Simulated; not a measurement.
# Ce4Cl2N6C2, PBE: a self-consistent calculation at fixed positions

Program: an electronic-structure code (development build), plane waves with its own PAW datasets. The cell is strained, with displaced atoms. It was generated, and needn't be a real material.

## Input

Lengths are in Å, energies in eV and positions fractional. Keys for the starting density, mixing and convergence are left out.

```yaml
crystal:
  lattice:
    - [6.996015, 4.777385, -0.043304]
    - [6.953431, -4.717758, -0.026582]
    - [0.020643, 0.006916, -3.884346]
  atoms:
    - { symbol: Ce, position: [0.358334, 0.374282, 0.986689] }
    - { symbol: Ce, position: [0.643437, 0.635385, 0.002427] }
    - { symbol: Ce, position: [0.209259, 0.795749, 0.501854] }
    - { symbol: Ce, position: [0.786639, 0.220858, 0.507803] }
    - { symbol: Cl, position: [0.120703, 0.123549, 0.012173] }
    - { symbol: Cl, position: [0.87263, 0.891589, 0.001803] }
    - { symbol: "N", position: [0.34836, 0.659008, 0.991201] }
    - { symbol: "N", position: [0.662532, 0.323532, 0.997367] }
    - { symbol: "N", position: [0.492286, 0.158551, 0.516215] }
    - { symbol: "N", position: [0.515532, 0.838769, 0.520307] }
    - { symbol: "N", position: [0.152695, 0.493367, 0.504912] }
    - { symbol: "N", position: [0.833094, 0.506653, 0.508683] }
    - { symbol: C, position: [0.503744, 0.00534, 0.497203] }
    - { symbol: C, position: [0.000484, 0.495477, 0.507824] }
kpoints:
  mp_grid: { grid: [3, 3, 5], shift: [0.5, 0.5, 0.5] }
magnetization:
  spin_polarized: false
scf:
  occupations: { method: fermi_dirac }
  lower_state_search: "off"
hamiltonian:
  pseudopotentials: { kind: paw }
  xc: pbe
basis:
  ecutwfc: 420
```

## Result

- Free energy: -31283.4162 eV per cell, -2234.5297 eV per atom (its zero depends on the PAW datasets)
- Energy extrapolated to zero smearing: -31282.9034 eV per cell
- Valence electrons: 100
- k-points at the start of the run: 23
- Spin: not polarised

Electrons near each atom are the smooth valence density's integral over a sphere (radii in Å: Ce 1.40, Cl 1.28, N 1.02, C 1.06). The spheres may overlap, only waves up to 11 Å⁻¹ are summed, and the values aren't ionic charges.

| Atom | Electrons |
|---|---|
| Ce 1 | 9.36 |
| Ce 2 | 9.33 |
| Ce 3 | 9.35 |
| Ce 4 | 9.47 |
| Cl 5 | 6.20 |
| Cl 6 | 6.20 |
| N 7 | 4.84 |
| N 8 | 4.88 |
| N 9 | 5.24 |
| N 10 | 5.06 |
| N 11 | 5.20 |
| N 12 | 5.07 |
| C 13 | 4.69 |
| C 14 | 4.57 |

Long-wave Fourier components of the smooth valence density, as its integral over the cell times exp(-iG·r), in electrons:

| h k l | d, Å | Re | Im |
|---|---|---|---|
| 1 0 0 | 7.881 | -8.59 | 1.08 |
| 0 1 0 | 7.817 | -8.86 | -0.71 |
| 1 1 0 | 6.974 | 9.09 | -0.55 |
| 1 -1 0 | 4.747 | -6.18 | 0.61 |
| 2 1 0 | 4.190 | 12.4 | -0.70 |
| 1 2 0 | 4.161 | 12.7 | -0.29 |
| 2 0 0 | 3.941 | -7.84 | -0.85 |
| 0 2 0 | 3.909 | -5.83 | 0.64 |
| 0 0 1 | 3.884 | -3.65 | 2.10 |
| 1 0 1 | 3.496 | -4.67 | -1.28 |
| 2 2 0 | 3.487 | -0.15 | 0.37 |
| 0 1 1 | 3.482 | -4.24 | -0.66 |
| 0 1 -1 | 3.474 | -4.64 | 0.64 |
| 1 0 -1 | 3.472 | -4.73 | 1.02 |

This state isn't known to be the ground state.
